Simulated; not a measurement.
# Er2B6Mo2S4Sb4I4, a composed functional: a self-consistent calculation at fixed positions

Program: an electronic-structure code (development build), plane waves with its own PAW datasets. The cell is a stack of two films. It was generated, and needn't be a real material.

## Input

Lengths are in Å, energies in eV and positions fractional. Keys for the starting density, mixing and convergence are left out.

```yaml
crystal:
  lattice:
    - [3.582277, -0.141018, 0.050952]
    - [-0.350139, 8.996257, -0.144614]
    - [0.208927, -0.238824, 14.271377]
  atoms:
    - { symbol: Er, position: [0.499141, 0.447443, 0.197158], spin: 3.0 }
    - { symbol: Er, position: [0.991817, 0.945024, 0.142504], spin: 3.0 }
    - { symbol: B, position: [0.509724, 0.466234, 0.03642], spin: 0.0 }
    - { symbol: B, position: [0.984721, 0.518079, 0.083646], spin: 0.0 }
    - { symbol: Mo, position: [0.485418, 0.697809, 0.049001], spin: 2.0 }
    - { symbol: Mo, position: [0.997213, 0.289861, 0.055978], spin: 2.0 }
    - { symbol: B, position: [0.47999, 0.730404, 0.191377], spin: 0.0 }
    - { symbol: B, position: [0.978416, 0.650418, 0.154398], spin: 0.0 }
    - { symbol: B, position: [0.490455, 0.17323, 0.142678], spin: 0.0 }
    - { symbol: B, position: [0.002895, 0.222437, 0.197331], spin: 0.0 }
    - { symbol: S, position: [0.427228, 0.959422, 0.846767], spin: 0.0 }
    - { symbol: S, position: [0.939458, 0.27617, 0.777725], spin: 0.0 }
    - { symbol: S, position: [0.437182, 0.46113, 0.40811], spin: 0.0 }
    - { symbol: S, position: [0.950041, 0.782744, 0.486416], spin: 0.0 }
    - { symbol: Sb, position: [0.450605, 0.235013, 0.902024], spin: 0.0 }
    - { symbol: Sb, position: [0.945075, 0.989879, 0.723413], spin: 0.0 }
    - { symbol: Sb, position: [0.439543, 0.735999, 0.360665], spin: 0.0 }
    - { symbol: Sb, position: [0.938575, 0.496029, 0.544634], spin: 0.0 }
    - { symbol: I, position: [0.451012, 0.628082, 0.685309], spin: 0.0 }
    - { symbol: I, position: [0.924261, 0.607793, 0.94031], spin: 0.0 }
    - { symbol: I, position: [0.454887, 0.120539, 0.57311], spin: 0.0 }
    - { symbol: I, position: [0.953655, 0.111795, 0.330534], spin: 0.0 }
kpoints:
  mp_grid: { grid: [5, 2, 2], shift: [0.5, 0.0, 0.5] }
magnetization:
  spin_polarized: true
scf:
  occupations: { method: fermi_dirac }
hamiltonian:
  pseudopotentials: { kind: paw }
  xc: { exchange: r2scan, correlation: pbesol }
basis:
  ecutwfc: 500
```

## Result

- Free energy: -94928.3132 eV per cell, -4314.9233 eV per atom (its zero depends on the PAW datasets)
- Energy extrapolated to zero smearing: -94928.1653 eV per cell
- Valence electrons: 242
- k-points at the start of the run: 10
- Spin: collinear

Electrons near each atom are the smooth valence density's integral over a sphere (radii in Å: Er 1.40, B 1.15, Mo 1.40, S 1.32, Sb 1.40, I 1.40). The spheres may overlap, only waves up to 11 Å⁻¹ are summed, and the values aren't ionic charges. The spin moments are the program's own, from other spheres that don't overlap.

| Atom | Electrons | Spin moment, μB |
|---|---|---|
| Er 1 | 20.19 | 2.92 |
| Er 2 | 19.89 | 2.94 |
| B 3 | 3.20 | 0.00 |
| B 4 | 3.68 | 0.00 |
| Mo 5 | 13.44 | -0.04 |
| Mo 6 | 12.97 | 0.02 |
| B 7 | 3.02 | 0.00 |
| B 8 | 3.27 | 0.00 |
| B 9 | 2.75 | -0.01 |
| B 10 | 3.02 | 0.00 |
| S 11 | 5.42 | 0.00 |
| S 12 | 5.36 | 0.00 |
| S 13 | 5.37 | 0.00 |
| S 14 | 5.32 | 0.01 |
| Sb 15 | 13.11 | 0.00 |
| Sb 16 | 12.95 | 0.00 |
| Sb 17 | 13.04 | 0.00 |
| Sb 18 | 12.89 | 0.00 |
| I 19 | 15.15 | 0.00 |
| I 20 | 15.52 | 0.00 |
| I 21 | 15.13 | 0.00 |
| I 22 | 15.19 | 0.00 |

Long-wave Fourier components of the smooth valence density, as its integral over the cell times exp(-iG·r), in electrons:

| h k l | d, Å | Re | Im |
|---|---|---|---|
| 0 0 1 | 14.262 | 22.7 | -21.6 |
| 0 1 0 | 8.972 | -12.5 | 0.25 |
| 0 1 -1 | 7.703 | -12.3 | -8.41 |
| 0 1 1 | 7.490 | -8.55 | 2.24 |
| 0 0 2 | 7.131 | 0.77 | -32.5 |
| 0 1 -2 | 5.669 | -25.6 | -1.90 |
| 0 1 2 | 5.500 | -18.8 | 6.56 |
| 0 0 3 | 4.754 | -1.65 | -1.77 |
| 0 2 0 | 4.486 | 12.8 | -31.1 |
| 0 2 -1 | 4.318 | -35.4 | 16.5 |
| 0 1 -3 | 4.256 | -26.0 | 30.6 |
| 0 2 1 | 4.242 | 8.18 | 13.1 |
| 0 1 3 | 4.148 | 19.3 | 0.27 |
| 0 2 -2 | 3.852 | -33.4 | 19.1 |

This state isn't known to be the ground state. An open f shell has many self-consistent states, and a run often ends in a higher one.
